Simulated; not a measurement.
# NaCoZr2F11Sb, r2SCAN: a self-consistent calculation at fixed positions

Program: an electronic-structure code (development build), plane waves with its own PAW datasets. The cell is a crystal's, with a point defect. It was generated, and needn't be a real material.

## Input

Lengths are in Å, energies in eV and positions fractional. Keys for the starting density, mixing and convergence are left out.

```yaml
crystal:
  lattice:
    - [4.791747, 3.484888, -0.12223]
    - [4.61299, -3.243778, -0.06328]
    - [3.699184, 0.152144, -7.550703]
  atoms:
    - { symbol: Na, position: [0.001338, 0.99149, 0.997195] }
    - { symbol: Co, position: [0.989194, 0.992541, 0.505448] }
    - { symbol: Zr, position: [0.501797, 0.53793, 0.755928] }
    - { symbol: Zr, position: [0.506962, 0.514948, 0.222813] }
    - { symbol: F, position: [0.492875, 0.497612, 0.51237] }
    - { symbol: F, position: [0.343235, 0.642116, 0.999629] }
    - { symbol: F, position: [0.666331, 0.331072, 0.997086] }
    - { symbol: F, position: [0.25474, 0.25014, 0.356671] }
    - { symbol: F, position: [0.755957, 0.770056, 0.634661] }
    - { symbol: F, position: [0.251318, 0.26813, 0.892345] }
    - { symbol: F, position: [0.724301, 0.752955, 0.112676] }
    - { symbol: F, position: [0.212663, 0.819814, 0.699291] }
    - { symbol: F, position: [0.206329, 0.785347, 0.310736] }
    - { symbol: F, position: [0.791906, 0.201585, 0.308955] }
    - { symbol: F, position: [0.79115, 0.248282, 0.681299] }
    - { symbol: Sb, position: [0.092732, 0.450909, 0.636541] }
kpoints:
  mp_grid: { grid: [4, 4, 3], shift: [0.0, 0.0, 0.0] }
magnetization:
  spin_polarized: false
scf:
  occupations: { method: fermi_dirac }
  lower_state_search: "off"
hamiltonian:
  pseudopotentials: { kind: paw }
  xc: r2scan
basis:
  ecutwfc: 500
```

## Result

- Free energy: -30427.8204 eV per cell, -1901.7388 eV per atom (its zero depends on the PAW datasets)
- Energy extrapolated to zero smearing: -30427.6446 eV per cell
- Valence electrons: 142
- k-points at the start of the run: 26
- Spin: not polarised

Electrons near each atom are the smooth valence density's integral over a sphere (radii in Å: Na 1.40, Co 1.39, Zr 1.40, F 0.96, Sb 1.40). The spheres may overlap, only waves up to 11 Å⁻¹ are summed, and the values aren't ionic charges.

| Atom | Electrons |
|---|---|
| Na 1 | 8.38 |
| Co 2 | 16.45 |
| Zr 3 | 10.26 |
| Zr 4 | 10.13 |
| F 5 | 6.77 |
| F 6 | 6.79 |
| F 7 | 6.76 |
| F 8 | 6.73 |
| F 9 | 6.82 |
| F 10 | 6.73 |
| F 11 | 6.78 |
| F 12 | 6.76 |
| F 13 | 6.77 |
| F 14 | 6.72 |
| F 15 | 6.79 |
| Sb 16 | 13.04 |

Long-wave Fourier components of the smooth valence density, as its integral over the cell times exp(-iG·r), in electrons:

| h k l | d, Å | Re | Im |
|---|---|---|---|
| 0 0 1 | 7.476 | -15.6 | 11.1 |
| 1 0 0 | 5.342 | 7.64 | -5.61 |
| 1 0 1 | 5.150 | -15.4 | 11.1 |
| 0 1 0 | 5.140 | -13.1 | -1.03 |
| 0 1 1 | 4.895 | -5.25 | -6.68 |
| 1 1 1 | 4.668 | -2.51 | -10.5 |
| 1 1 0 | 4.179 | 44.5 | 1.94 |
| 1 0 -1 | 3.830 | -20.5 | -4.80 |
| 0 1 -1 | 3.786 | -5.49 | 9.65 |
| 1 1 2 | 3.770 | 8.99 | 13.6 |
| 0 0 2 | 3.738 | 6.25 | -13.3 |
| 1 0 2 | 3.624 | 34.8 | -3.48 |
| 0 1 2 | 3.505 | 36.7 | 8.54 |
| 1 -1 0 | 3.361 | 30.6 | 10.0 |

This state isn't known to be the ground state.
